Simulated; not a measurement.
# TiF2Sn3As3, r2SCAN: a self-consistent calculation at fixed positions

Program: an electronic-structure code (development build), plane waves with its own PAW datasets. The cell is a stack of two films. It was generated, and needn't be a real material.

## Input

Lengths are in Å, energies in eV and positions fractional. Keys for the starting density, mixing and convergence are left out.

```yaml
crystal:
  lattice:
    - [3.859881, -0.055109, 0.041898]
    - [-0.055109, 3.925583, -0.074788]
    - [0.138863, -0.247874, 12.55068]
  atoms:
    - { symbol: Ti, position: [0.900505, 0.767879, 0.137485] }
    - { symbol: F, position: [0.89732, 0.290435, 0.036309] }
    - { symbol: F, position: [0.429148, 0.817141, 0.038187] }
    - { symbol: Sn, position: [0.155378, 0.484987, 0.343057] }
    - { symbol: Sn, position: [0.710353, 0.967741, 0.589029] }
    - { symbol: Sn, position: [0.185493, 0.497609, 0.84501] }
    - { symbol: As, position: [0.683048, 0.033498, 0.348274] }
    - { symbol: As, position: [0.202895, 0.537997, 0.60564] }
    - { symbol: As, position: [0.699894, 0.012136, 0.836941] }
kpoints:
  mp_grid: { grid: [5, 5, 2], shift: [0.5, 0.0, 0.5] }
magnetization:
  spin_polarized: true
scf:
  occupations: { method: fermi_dirac, width: 0.079 }
hamiltonian:
  pseudopotentials: { kind: paw }
  xc: r2scan
basis:
  ecutwfc: 500
```

## Result

- Free energy: -36833.8238 eV per cell, -4092.6471 eV per atom (its zero depends on the PAW datasets)
- Energy extrapolated to zero smearing: -36833.7849 eV per cell
- Valence electrons: 113
- k-points at the start of the run: 25
- Spin: collinear
- Total spin moment of the cell: about 1.4 μB

Electrons near each atom are the smooth valence density's integral over a sphere (radii in Å: Ti 1.40, F 0.96, Sn 1.40, As 1.40). The spheres may overlap, only waves up to 11 Å⁻¹ are summed, and the values aren't ionic charges. The spin moments are the program's own, from other spheres that don't overlap.

| Atom | Electrons | Spin moment, μB |
|---|---|---|
| Ti 1 | 10.36 | 1.09 |
| F 2 | 6.68 | -0.01 |
| F 3 | 6.68 | -0.01 |
| Sn 4 | 12.27 | 0.00 |
| Sn 5 | 12.23 | -0.01 |
| Sn 6 | 12.11 | 0.01 |
| As 7 | 14.17 | -0.03 |
| As 8 | 14.14 | 0.02 |
| As 9 | 14.04 | -0.01 |

Long-wave Fourier components of the smooth valence density, as its integral over the cell times exp(-iG·r), in electrons:

| h k l | d, Å | Re | Im |
|---|---|---|---|
| 0 0 1 | 12.542 | -2.67 | 4.64 |
| 0 0 2 | 6.271 | -0.96 | 6.83 |
| 0 0 3 | 4.181 | 7.72 | 6.23 |
| 0 1 0 | 3.922 | 3.66 | 8.40 |
| 1 0 0 | 3.858 | 8.13 | 8.92 |
| 0 1 -1 | 3.785 | -0.08 | 4.65 |
| 1 0 1 | 3.710 | 8.61 | -0.73 |
| 0 1 1 | 3.703 | 3.44 | 0.43 |
| 1 0 -1 | 3.666 | -2.46 | 8.62 |
| 0 1 -2 | 3.384 | -15.3 | -2.99 |
| 1 0 2 | 3.317 | -3.55 | -6.88 |
| 0 1 2 | 3.269 | 15.3 | 5.45 |
| 1 0 -2 | 3.255 | -0.39 | 5.45 |
| 0 0 4 | 3.135 | -40.6 | -45.1 |

This state isn't known to be the ground state.
